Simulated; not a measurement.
# Th2Zn4, BLYP: a self-consistent calculation at fixed positions

Program: an electronic-structure code (development build), plane waves with its own PAW datasets. The cell is a known structure type with other elements put in, then strained and with its atoms displaced. It was generated, and needn't be a real material.

## Input

Lengths are in Å, energies in eV and positions fractional. Keys for the starting density, mixing and convergence are left out.

```yaml
crystal:
  lattice:
    - [-0.098365, 3.819992, 3.867103]
    - [3.954996, -0.218566, 3.987305]
    - [3.949953, 3.93515, -0.213523]
  atoms:
    - { symbol: Th, position: [0.007625, 0.060204, 0.951683] }
    - { symbol: Th, position: [0.237235, 0.311853, 0.222857] }
    - { symbol: Zn, position: [0.626599, 0.609712, 0.601751] }
    - { symbol: Zn, position: [0.113364, 0.589153, 0.651392] }
    - { symbol: Zn, position: [0.678429, 0.624335, 0.086085] }
    - { symbol: Zn, position: [0.581414, 0.255349, 0.563654] }
kpoints:
  mp_grid: { grid: [4, 4, 4], shift: [0.0, 0.5, 0.5] }
magnetization:
  spin_polarized: false
scf:
  occupations: { method: fermi_dirac }
  lower_state_search: "off"
hamiltonian:
  pseudopotentials: { kind: paw }
  xc: blyp
basis:
  ecutwfc: 420
```

## Result

- Free energy: -39844.2914 eV per cell, -6640.7152 eV per atom (its zero depends on the PAW datasets)
- Energy extrapolated to zero smearing: -39844.2026 eV per cell
- Valence electrons: 72
- k-points at the start of the run: 32
- Spin: not polarised

Electrons near each atom are the smooth valence density's integral over a sphere (radii in Å: Th 1.40, Zn 1.40). The spheres may overlap, only waves up to 11 Å⁻¹ are summed, and the values aren't ionic charges.

| Atom | Electrons |
|---|---|
| Th 1 | 8.61 |
| Th 2 | 8.67 |
| Zn 3 | 11.43 |
| Zn 4 | 11.51 |
| Zn 5 | 11.41 |
| Zn 6 | 11.57 |

Long-wave Fourier components of the smooth valence density, as the integral over the cell of the density times exp(-iG·r), in electrons:

| h k l | d, Å | Re | Im |
|---|---|---|---|
| 0 1 0 | 4.757 | -20.3 | -0.62 |
| 0 0 1 | 4.747 | -6.59 | 8.16 |
| 1 0 0 | 4.570 | -5.01 | 7.33 |
| 1 1 1 | 4.422 | -8.92 | -5.86 |
| 1 1 0 | 4.022 | -0.47 | -1.97 |
| 0 1 1 | 4.000 | 4.69 | 0.00 |
| 1 0 1 | 3.975 | 9.00 | 2.05 |
| 0 1 -1 | 2.954 | 10.8 | 8.37 |
| 1 0 -1 | 2.872 | 8.04 | -1.12 |
| 1 -1 0 | 2.859 | 10.2 | -6.97 |
| 1 2 1 | 2.802 | 9.02 | 3.05 |
| 1 1 2 | 2.782 | 6.70 | -2.02 |
| 2 1 1 | 2.716 | 5.49 | -6.44 |
| 1 1 -1 | 2.491 | 3.31 | -15.3 |

This state isn't known to be the ground state.
